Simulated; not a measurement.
# SbSi, r2SCAN: a self-consistent calculation at fixed positions

Program: an electronic-structure code (development build), plane waves with its own PAW datasets. The cell is a known structure type with other elements put in, then strained and with its atoms displaced. It was generated, and needn't be a real material.

## Input

Lengths are in Å, energies in eV and positions fractional. Keys for the starting density, mixing and convergence are left out.

```yaml
crystal:
  lattice:
    - [0.000367, 2.826328, 2.840533]
    - [2.809298, 0.016758, 2.824142]
    - [2.830825, 2.831465, -0.004769]
  atoms:
    - { symbol: Sb, position: [0.202093, 0.261686, 0.269753] }
    - { symbol: Si, position: [0.994294, 0.985343, 0.975458] }
kpoints:
  mp_grid: { grid: [6, 6, 6], shift: [0.0, 0.0, 0.5] }
magnetization:
  spin_polarized: false
scf:
  occupations: { method: fermi_dirac }
  lower_state_search: "off"
hamiltonian:
  pseudopotentials: { kind: paw }
  xc: r2scan
basis:
  ecutwfc: 500
```

## Result

- Free energy: -7136.1889 eV per cell, -3568.0945 eV per atom (its zero depends on the PAW datasets)
- Energy extrapolated to zero smearing: -7136.1645 eV per cell
- Valence electrons: 19
- k-points at the start of the run: 108
- Spin: not polarised

Electrons near each atom are the smooth valence density's integral over a sphere (radii in Å: Sb 1.40, Si 1.40). The spheres may overlap, only waves up to 11 Å⁻¹ are summed, and the values aren't ionic charges.

| Atom | Electrons |
|---|---|
| Sb 1 | 13.50 |
| Si 2 | 3.73 |

Long-wave Fourier components of the smooth valence density, as its integral over the cell times exp(-iG·r), in electrons:

| h k l | d, Å | Re | Im |
|---|---|---|---|
| 0 0 1 | 3.274 | 0.16 | -9.22 |
| 1 1 1 | 3.267 | 0.31 | 9.81 |
| 1 0 0 | 3.266 | 4.15 | -9.01 |
| 0 1 0 | 3.241 | 0.63 | -9.29 |
| 1 1 0 | 2.835 | -7.36 | -1.80 |
| 1 0 1 | 2.820 | -7.43 | -1.31 |
| 0 1 1 | 2.820 | -7.41 | 1.88 |
| 1 0 -1 | 2.007 | 5.39 | 2.42 |
| 2 1 1 | 2.003 | 5.44 | 2.32 |
| 1 1 2 | 2.002 | 5.88 | -0.11 |
| 0 1 -1 | 1.995 | 5.82 | 0.29 |
| 1 2 1 | 1.992 | 5.84 | 0.19 |
| 1 -1 0 | 1.986 | 5.42 | 2.12 |
| 2 1 0 | 1.712 | -2.59 | 4.02 |

This state isn't known to be the ground state.
